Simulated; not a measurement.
# Eu2Ag2S2F2, PBE: a self-consistent calculation at fixed positions

Program: an electronic-structure code (development build), plane waves with its own PAW datasets. The cell is a known structure type with other elements put in, then strained and with its atoms displaced. It was generated, and needn't be a real material.

## Input

Lengths are in Å, energies in eV and positions fractional. Keys for the starting density, mixing and convergence are left out.

```yaml
crystal:
  lattice:
    - [4.215148, 0.004188, 0.020243]
    - [0.004188, 4.196572, -0.028459]
    - [0.044919, -0.063151, 9.245258]
  atoms:
    - { symbol: Eu, position: [0.256411, 0.255831, 0.349304] }
    - { symbol: Eu, position: [0.75334, 0.754796, 0.653081] }
    - { symbol: Ag, position: [0.755331, 0.264003, 0.994613] }
    - { symbol: Ag, position: [0.237954, 0.748058, 0.003884] }
    - { symbol: S, position: [0.746744, 0.752019, 0.202016] }
    - { symbol: S, position: [0.264417, 0.234803, 0.801567] }
    - { symbol: F, position: [0.751295, 0.261431, 0.502467] }
    - { symbol: F, position: [0.25152, 0.751492, 0.49899] }
kpoints:
  mp_grid: { grid: [4, 4, 2], shift: [0.0, 0.0, 0.0] }
magnetization:
  spin_polarized: false
scf:
  occupations: { method: fermi_dirac }
  lower_state_search: "off"
hamiltonian:
  pseudopotentials: { kind: paw }
  xc: pbe
basis:
  ecutwfc: 420
```

## Result

- Free energy: -36130.9482 eV per cell, -4516.3685 eV per atom (its zero depends on the PAW datasets)
- Energy extrapolated to zero smearing: -36130.0205 eV per cell
- Valence electrons: 98
- k-points at the start of the run: 20
- Spin: not polarised

Electrons near each atom are the smooth valence density's integral over a sphere (radii in Å: Eu 1.40, Ag 1.40, S 1.32, F 0.96). The spheres may overlap, only waves up to 11 Å⁻¹ are summed, and the values aren't ionic charges.

| Atom | Electrons |
|---|---|
| Eu 1 | 14.66 |
| Eu 2 | 14.66 |
| Ag 3 | 17.95 |
| Ag 4 | 17.95 |
| S 5 | 5.21 |
| S 6 | 5.22 |
| F 7 | 6.71 |
| F 8 | 6.71 |

Long-wave Fourier components of the smooth valence density, as its integral over the cell times exp(-iG·r), in electrons:

| h k l | d, Å | Re | Im |
|---|---|---|---|
| 0 0 1 | 9.244 | 7.83 | 0.33 |
| 0 0 2 | 4.622 | 28.6 | 0.47 |
| 1 0 0 | 4.215 | 0.96 | 0.07 |
| 0 1 0 | 4.196 | -1.55 | 0.10 |
| 1 0 1 | 3.849 | -11.2 | 0.42 |
| 0 1 -1 | 3.841 | 9.96 | -0.77 |
| 1 0 -1 | 3.821 | 14.4 | -0.23 |
| 0 1 1 | 3.802 | -11.7 | 0.99 |
| 1 0 2 | 3.130 | 22.7 | -1.07 |
| 0 1 -2 | 3.128 | -25.4 | 0.27 |
| 1 0 -2 | 3.100 | -19.0 | 0.36 |
| 0 1 2 | 3.086 | 21.3 | -0.84 |
| 0 0 3 | 3.081 | 29.3 | 0.24 |
| 1 1 0 | 2.977 | 11.5 | 0.23 |

This state isn't known to be the ground state.
